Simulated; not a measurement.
# H8Ru2Mg4, PBE +U: a self-consistent calculation at fixed positions

Program: an electronic-structure code (development build), plane waves with its own PAW datasets. The cell is strained, with displaced atoms. It was generated, and needn't be a real material.

## Input

Lengths are in Å, energies in eV and positions fractional. Keys for the starting density, mixing and convergence are left out.

```yaml
crystal:
  lattice:
    - [3.467991, 4.151685, -0.007701]
    - [3.469295, -4.152771, 0.00082]
    - [0.004738, 0.004886, -4.771158]
  atoms:
    - { symbol: H, position: [0.274841, 0.714579, 0.536217] }
    - { symbol: H, position: [0.730488, 0.283285, 0.004595] }
    - { symbol: H, position: [0.711794, 0.267433, 0.4847] }
    - { symbol: H, position: [0.264697, 0.706869, 0.995346] }
    - { symbol: Ru, position: [0.155197, 0.87749, 0.760021], spin: 2.0 }
    - { symbol: Ru, position: [0.861985, 0.127318, 0.241335], spin: 2.0 }
    - { symbol: H, position: [0.865135, 0.661141, 0.751396] }
    - { symbol: H, position: [0.138049, 0.340115, 0.257798] }
    - { symbol: H, position: [0.657928, 0.885601, 0.246824] }
    - { symbol: H, position: [0.338994, 0.090046, 0.762183] }
    - { symbol: Mg, position: [0.660829, 0.955743, 0.732644] }
    - { symbol: Mg, position: [0.347892, 0.070721, 0.277294] }
    - { symbol: Mg, position: [0.929599, 0.663794, 0.248763] }
    - { symbol: Mg, position: [0.075541, 0.36131, 0.751287] }
kpoints:
  mp_grid: { grid: [4, 4, 4], shift: [0.5, 0.0, 0.0] }
magnetization:
  spin_polarized: true
scf:
  occupations: { method: gaussian, width: 0.0252 }
  lower_state_search: "off"
hamiltonian:
  pseudopotentials: { kind: paw }
  xc: pbe
  hubbard:
    projectors: all-electron-ortho-atomic
    sites: [{ species: Ru, l: d, u_eff: 3.26 }]
basis:
  ecutwfc: 420
```

## Result

- Free energy: -19578.3628 eV per cell, -1398.4545 eV per atom (its zero depends on the PAW datasets)
- Energy extrapolated to zero smearing: -19578.3628 eV per cell
- Valence electrons: 80
- k-points at the start of the run: 32
- Spin: collinear, with every site's spin moment under 0.01 μB

Electrons near each atom are the smooth valence density's integral over a sphere (radii in Å: H 0.66, Ru 1.40, Mg 1.40). The spheres may overlap, only waves up to 11 Å⁻¹ are summed, and the values aren't ionic charges.

| Atom | Electrons |
|---|---|
| H 1 | 0.74 |
| H 2 | 0.71 |
| H 3 | 0.71 |
| H 4 | 0.71 |
| Ru 5 | 16.03 |
| Ru 6 | 15.83 |
| H 7 | 0.68 |
| H 8 | 0.70 |
| H 9 | 0.78 |
| H 10 | 0.94 |
| Mg 11 | 9.21 |
| Mg 12 | 9.17 |
| Mg 13 | 9.09 |
| Mg 14 | 9.07 |

Long-wave Fourier components of the smooth valence density, as its integral over the cell times exp(-iG·r), in electrons:

| h k l | d, Å | Re | Im |
|---|---|---|---|
| 0 1 0 | 5.325 | 25.4 | -0.74 |
| 1 0 0 | 5.323 | 22.2 | -0.93 |
| 0 0 1 | 4.771 | -0.57 | 0.20 |
| 1 -1 0 | 4.152 | -12.1 | -0.20 |
| 1 0 1 | 3.558 | 14.5 | -0.53 |
| 0 1 1 | 3.554 | -10.5 | 0.23 |
| 0 1 -1 | 3.553 | 8.21 | 0.62 |
| 1 0 -1 | 3.548 | -10.2 | 1.00 |
| 1 1 0 | 3.469 | -3.59 | 1.18 |
| 1 -1 1 | 3.135 | -5.29 | -2.36 |
| 1 -1 -1 | 3.129 | 5.73 | 3.00 |
| 1 1 1 | 2.808 | 3.89 | 0.08 |
| 1 1 -1 | 2.803 | 1.13 | -0.23 |
| 0 2 0 | 2.662 | 3.22 | -1.14 |

This state isn't known to be the ground state.
